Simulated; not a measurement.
# Ag6Tl2, a composed functional: a self-consistent calculation at fixed positions

Program: an electronic-structure code (development build), plane waves with its own PAW datasets. The cell is a known structure type with other elements put in, at an estimated volume. It was generated, and needn't be a real material.

## Input

Lengths are in Å, energies in eV and positions fractional. Keys for the starting density, mixing and convergence are left out.

```yaml
crystal:
  lattice:
    - [6.105839, 0.0, 0.0]
    - [0.0, 4.890605, 0.0]
    - [0.0, 0.0, 5.304039]
  atoms:
    - { symbol: Ag, position: [0.0, 0.25, 0.6631] }
    - { symbol: Ag, position: [0.5, 0.25, 0.6631] }
    - { symbol: Ag, position: [0.5, 0.75, 0.3369] }
    - { symbol: Ag, position: [0.0, 0.75, 0.3369] }
    - { symbol: Ag, position: [0.25, 0.75, 0.8277] }
    - { symbol: Ag, position: [0.75, 0.25, 0.1723] }
    - { symbol: Tl, position: [0.25, 0.25, 0.1687] }
    - { symbol: Tl, position: [0.75, 0.75, 0.8313] }
kpoints:
  mp_grid: { grid: [2, 3, 2], shift: [0, 0, 0] }
magnetization:
  spin_polarized: false
scf:
  occupations: { method: fermi_dirac }
hamiltonian:
  pseudopotentials: { kind: paw }
  xc: { preset: r2scan0, exx: 0.196 }
basis:
  ecutwfc: 500
```

## Result

The hybrid ran on the mesh above. Its free energy and density were then corrected to a 3×4×4 mesh, by adding the change that an r2SCAN run showed between the two meshes.

- Free energy: -68533.4179 eV per cell, -8566.6772 eV per atom (its zero depends on the PAW datasets)
- Valence electrons: 140
- k-points at the start of the run: 8
- Spin: not polarised

Electrons near each atom are the smooth valence density's integral over a sphere (radii in Å: Ag 1.40, Tl 1.40). The spheres may overlap, only waves up to 11 Å⁻¹ are summed, and the values aren't ionic charges.

| Atom | Electrons |
|---|---|
| Ag 1 | 18.04 |
| Ag 2 | 18.04 |
| Ag 3 | 18.04 |
| Ag 4 | 18.04 |
| Ag 5 | 18.04 |
| Ag 6 | 18.04 |
| Tl 7 | 11.34 |
| Tl 8 | 11.34 |

Long-wave Fourier components of the smooth valence density, as its integral over the cell times exp(-iG·r), in electrons:

| h k l | d, Å | Re | Im |
|---|---|---|---|
| 0 0 1 | 5.304 | -8.66 | 0.00 |
| 1 0 1 | 4.004 | 10.9 | 0.00 |
| 1 0 -1 | 4.004 | -10.9 | 0.00 |
| 1 1 0 | 3.817 | 12.0 | 0.00 |
| 1 -1 0 | 3.817 | -12.0 | 0.00 |
| 0 1 1 | 3.595 | 9.11 | 0.00 |
| 0 1 -1 | 3.595 | -9.11 | 0.00 |
| 1 1 1 | 3.098 | 5.13 | 0.00 |
| 1 1 -1 | 3.098 | 5.13 | 0.00 |
| 1 -1 1 | 3.098 | -5.13 | 0.00 |
| 1 -1 -1 | 3.098 | -5.13 | 0.00 |
| 2 0 0 | 3.053 | 11.5 | 0.00 |
| 0 0 2 | 2.652 | -40.2 | 0.00 |
| 2 0 1 | 2.646 | -40.3 | 0.00 |

This state isn't known to be the ground state.
